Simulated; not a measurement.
# Si2Cl3, a composed functional: a self-consistent calculation at fixed positions

Program: an electronic-structure code (development build), plane waves with its own PAW datasets. The cell is a crystal's, with a point defect. It was generated, and needn't be a real material.

## Input

Lengths are in Å, energies in eV and positions fractional. Keys for the starting density, mixing and convergence are left out.

```yaml
crystal:
  lattice:
    - [5.616055, -0.047771, -0.053788]
    - [-0.047771, 5.607966, 0.001659]
    - [-0.035494, 0.001095, 3.670036]
  atoms:
    - { symbol: Si, position: [0.018471, 0.034674, 0.985499] }
    - { symbol: Si, position: [0.48408, 0.470219, 0.499628] }
    - { symbol: Cl, position: [0.179925, 0.769323, 0.473549] }
    - { symbol: Cl, position: [0.7011, 0.714373, 0.007617] }
    - { symbol: Cl, position: [0.753228, 0.20237, 0.477647] }
kpoints:
  mp_grid: { grid: [2, 2, 3], shift: [0, 0, 0] }
magnetization:
  spin_polarized: false
scf:
  occupations: { method: fermi_dirac }
hamiltonian:
  pseudopotentials: { kind: paw }
  xc:
    exchange: pbe
    correlation: pbe
    exx: { coeff: 0.407, omega: 0.128 }
basis:
  ecutwfc: 420
```

## Result

The hybrid ran on the mesh above. Its free energy and density were then corrected to a 3×3×5 mesh, by adding the change that a PBE run showed between the two meshes.

- Free energy: -4514.0431 eV per cell, -902.8086 eV per atom (its zero depends on the PAW datasets)
- Valence electrons: 29
- k-points at the start of the run: 8
- Spin: not polarised

Electrons near each atom are the smooth valence density's integral over a sphere (radii in Å: Si 1.40, Cl 1.28). The spheres may overlap, only waves up to 11 Å⁻¹ are summed, and the values aren't ionic charges.

| Atom | Electrons |
|---|---|
| Si 1 | 2.81 |
| Si 2 | 3.04 |
| Cl 3 | 6.29 |
| Cl 4 | 6.25 |
| Cl 5 | 6.37 |

Long-wave Fourier components of the smooth valence density, as its integral over the cell times exp(-iG·r), in electrons:

| h k l | d, Å | Re | Im |
|---|---|---|---|
| 1 0 0 | 5.615 | 0.76 | 5.31 |
| 0 1 0 | 5.607 | 1.01 | 4.70 |
| 1 -1 0 | 4.002 | -0.26 | -0.61 |
| 1 1 0 | 3.934 | 7.93 | 0.37 |
| 0 0 1 | 3.670 | -4.21 | -1.41 |
| 1 0 -1 | 3.099 | -0.85 | 3.23 |
| 0 1 1 | 3.071 | -0.04 | 3.24 |
| 0 1 -1 | 3.070 | -0.68 | 3.40 |
| 1 0 1 | 3.045 | -0.60 | 2.93 |
| 2 0 0 | 2.807 | -6.26 | -4.06 |
| 0 2 0 | 2.804 | -7.13 | -2.32 |
| 1 -1 -1 | 2.724 | 8.58 | 0.30 |
| 1 1 -1 | 2.701 | -8.41 | -2.98 |
| 1 -1 1 | 2.686 | 8.10 | 1.78 |

This state isn't known to be the ground state.
